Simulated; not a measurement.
# MgCNi3, a composed functional: a self-consistent calculation at fixed positions

Program: an electronic-structure code (development build), plane waves with its own PAW datasets. The cell is strained, with displaced atoms. It was generated, and needn't be a real material.

## Input

Lengths are in Å, energies in eV and positions fractional. Keys for the starting density, mixing and convergence are left out.

```yaml
crystal:
  lattice:
    - [3.842268, -0.000274, 0.058724]
    - [-0.000274, 3.830249, 0.044171]
    - [0.058724, 0.044171, 3.693627]
  atoms:
    - { symbol: Mg, position: [0.994342, 0.017842, 0.003843] }
    - { symbol: C, position: [0.499267, 0.498808, 0.48853] }
    - { symbol: Ni, position: [0.990127, 0.4925, 0.503664], spin: 2.0 }
    - { symbol: Ni, position: [0.498489, 0.009862, 0.503667], spin: -2.0 }
    - { symbol: Ni, position: [0.499881, 0.503423, 0.005752], spin: 2.0 }
kpoints:
  mp_grid: { grid: [5, 5, 5], shift: [0, 0, 0] }
magnetization:
  spin_polarized: true
scf:
  occupations: { method: fermi_dirac }
hamiltonian:
  pseudopotentials: { kind: paw }
  xc: { preset: r2scan0, exx: 0.082 }
basis:
  ecutwfc: 500
```

## Result

- Free energy: -19711.1298 eV per cell, -3942.2260 eV per atom (its zero depends on the PAW datasets)
- Energy extrapolated to zero smearing: -19711.1060 eV per cell
- Valence electrons: 68
- k-points at the start of the run: 63
- Spin: collinear
- Total spin moment of the cell: about -0.2 μB

Electrons near each atom are the smooth valence density's integral over a sphere (radii in Å: Mg 1.40, C 1.06, Ni 1.38). The spheres may overlap, only waves up to 11 Å⁻¹ are summed, and the values aren't ionic charges. The spin moments are the program's own, from other spheres that don't overlap.

| Atom | Electrons | Spin moment, μB |
|---|---|---|
| Mg 1 | 9.24 | 0.00 |
| C 2 | 4.22 | -0.01 |
| Ni 3 | 18.23 | 0.37 |
| Ni 4 | 18.24 | -0.41 |
| Ni 5 | 18.46 | -0.17 |

Long-wave Fourier components of the smooth valence density, as its integral over the cell times exp(-iG·r), in electrons:

| h k l | d, Å | Re | Im |
|---|---|---|---|
| 1 0 0 | 3.841 | -10.0 | 1.06 |
| 0 1 0 | 3.829 | -10.1 | -2.24 |
| 0 0 1 | 3.692 | -9.87 | -0.24 |
| 1 -1 0 | 2.713 | -4.20 | 0.16 |
| 1 1 0 | 2.711 | -4.08 | -1.51 |
| 1 0 1 | 2.704 | -4.15 | 0.02 |
| 0 1 1 | 2.689 | -4.15 | 1.42 |
| 0 1 -1 | 2.627 | -4.17 | 0.48 |
| 1 0 -1 | 2.621 | -4.09 | -0.89 |
| 1 1 1 | 2.226 | 38.7 | -1.28 |
| 1 -1 1 | 2.192 | 38.3 | 0.94 |
| 1 -1 -1 | 2.180 | 38.1 | 3.30 |
| 1 1 -1 | 2.146 | 37.7 | 1.09 |
| 2 0 0 | 1.920 | 36.9 | 1.88 |

This state isn't known to be the ground state.
